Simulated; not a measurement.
# Sr4Mg4F16, a composed functional: a self-consistent calculation at fixed positions

Program: an electronic-structure code (development build), plane waves with its own PAW datasets. The cell is a slab in vacuum. It was generated, and needn't be a real material.

## Input

Lengths are in Å, energies in eV and positions fractional. Keys for the starting density, mixing and convergence are left out.

```yaml
crystal:
  lattice:
    - [5.604451, 0.0, 0.0]
    - [0.011795, 3.77732, 0.0]
    - [0.0, 0.0, 24.058902]
  atoms:
    - { symbol: Sr, position: [0.910636, 0.787036, 0.285385] }
    - { symbol: Sr, position: [0.927022, 0.237463, 0.576683] }
    - { symbol: Sr, position: [0.432461, 0.824615, 0.092368] }
    - { symbol: Sr, position: [0.455389, 0.250207, 0.398861] }
    - { symbol: Mg, position: [0.369359, 0.282468, 0.242544] }
    - { symbol: Mg, position: [0.355899, 0.739893, 0.538255] }
    - { symbol: Mg, position: [0.91713, 0.333273, 0.137172] }
    - { symbol: Mg, position: [0.898972, 0.739782, 0.43525] }
    - { symbol: F, position: [0.701904, 0.301033, 0.280591] }
    - { symbol: F, position: [0.681134, 0.772271, 0.585688] }
    - { symbol: F, position: [0.165432, 0.340859, 0.096068] }
    - { symbol: F, position: [0.176428, 0.823585, 0.391562] }
    - { symbol: F, position: [0.568659, 0.302034, 0.175635] }
    - { symbol: F, position: [0.573998, 0.778834, 0.469481] }
    - { symbol: F, position: [0.056575, 0.311019, 0.202196] }
    - { symbol: F, position: [0.074929, 0.800844, 0.501371] }
    - { symbol: F, position: [0.231447, 0.818362, 0.010803] }
    - { symbol: F, position: [0.200975, 0.286919, 0.306037] }
    - { symbol: F, position: [0.699029, 0.353772, 0.07416] }
    - { symbol: F, position: [0.719556, 0.779629, 0.367071] }
    - { symbol: F, position: [0.36303, 0.793826, 0.237999] }
    - { symbol: F, position: [0.36688, 0.278998, 0.531892] }
    - { symbol: F, position: [0.888305, 0.827858, 0.143535] }
    - { symbol: F, position: [0.86979, 0.277668, 0.437365] }
kpoints:
  mp_grid: { grid: [3, 5, 1], shift: [0.0, 0.0, 0.0] }
magnetization:
  spin_polarized: false
scf:
  occupations: { method: fermi_dirac, width: 0.0574 }
  lower_state_search: "off"
hamiltonian:
  pseudopotentials: { kind: paw }
  xc:
    exchange: { pbe: { weight: 1.0, kappa: 0.769, mu: 0.1716 } }
    correlation: lda
basis:
  ecutwfc: 420
```

## Result

- Free energy: -34993.2504 eV per cell, -1458.0521 eV per atom (its zero depends on the PAW datasets)
- Energy extrapolated to zero smearing: -34993.1704 eV per cell
- Valence electrons: 192
- k-points at the start of the run: 8
- Spin: not polarised

Electrons near each atom are the smooth valence density's integral over a sphere (radii in Å: Sr 1.40, Mg 1.40, F 0.96). The spheres may overlap, only waves up to 11 Å⁻¹ are summed, and the values aren't ionic charges.

| Atom | Electrons |
|---|---|
| Sr 1 | 8.19 |
| Sr 2 | 8.05 |
| Sr 3 | 8.10 |
| Sr 4 | 8.08 |
| Mg 5 | 10.56 |
| Mg 6 | 10.31 |
| Mg 7 | 11.32 |
| Mg 8 | 10.76 |
| F 9 | 6.80 |
| F 10 | 6.74 |
| F 11 | 6.79 |
| F 12 | 6.79 |
| F 13 | 6.74 |
| F 14 | 6.78 |
| F 15 | 6.82 |
| F 16 | 6.82 |
| F 17 | 6.51 |
| F 18 | 6.80 |
| F 19 | 6.72 |
| F 20 | 6.81 |
| F 21 | 6.80 |
| F 22 | 6.81 |
| F 23 | 6.77 |
| F 24 | 6.83 |

Long-wave Fourier components of the smooth valence density, as the integral over the cell of the density times exp(-iG·r), in electrons:

| h k l | d, Å | Re | Im |
|---|---|---|---|
| 0 0 1 | 24.059 | -40.0 | -90.2 |
| 0 0 2 | 12.030 | 19.6 | -22.0 |
| 0 0 3 | 8.020 | -29.4 | -5.32 |
| 0 0 4 | 6.015 | 1.31 | -12.8 |
| 1 0 0 | 5.604 | 4.29 | -1.42 |
| 1 0 1 | 5.458 | 0.17 | -10.5 |
| 1 0 -1 | 5.458 | 0.99 | -2.55 |
| 1 0 2 | 5.080 | -0.35 | -2.01 |
| 1 0 -2 | 5.080 | -0.17 | -2.41 |
| 0 0 5 | 4.812 | -1.45 | -1.15 |
| 1 0 3 | 4.594 | 9.94 | -11.2 |
| 1 0 -3 | 4.594 | -16.0 | 7.39 |
| 1 0 4 | 4.100 | -22.2 | -17.5 |
| 1 0 -4 | 4.100 | -3.05 | -36.5 |

This state isn't known to be the ground state.
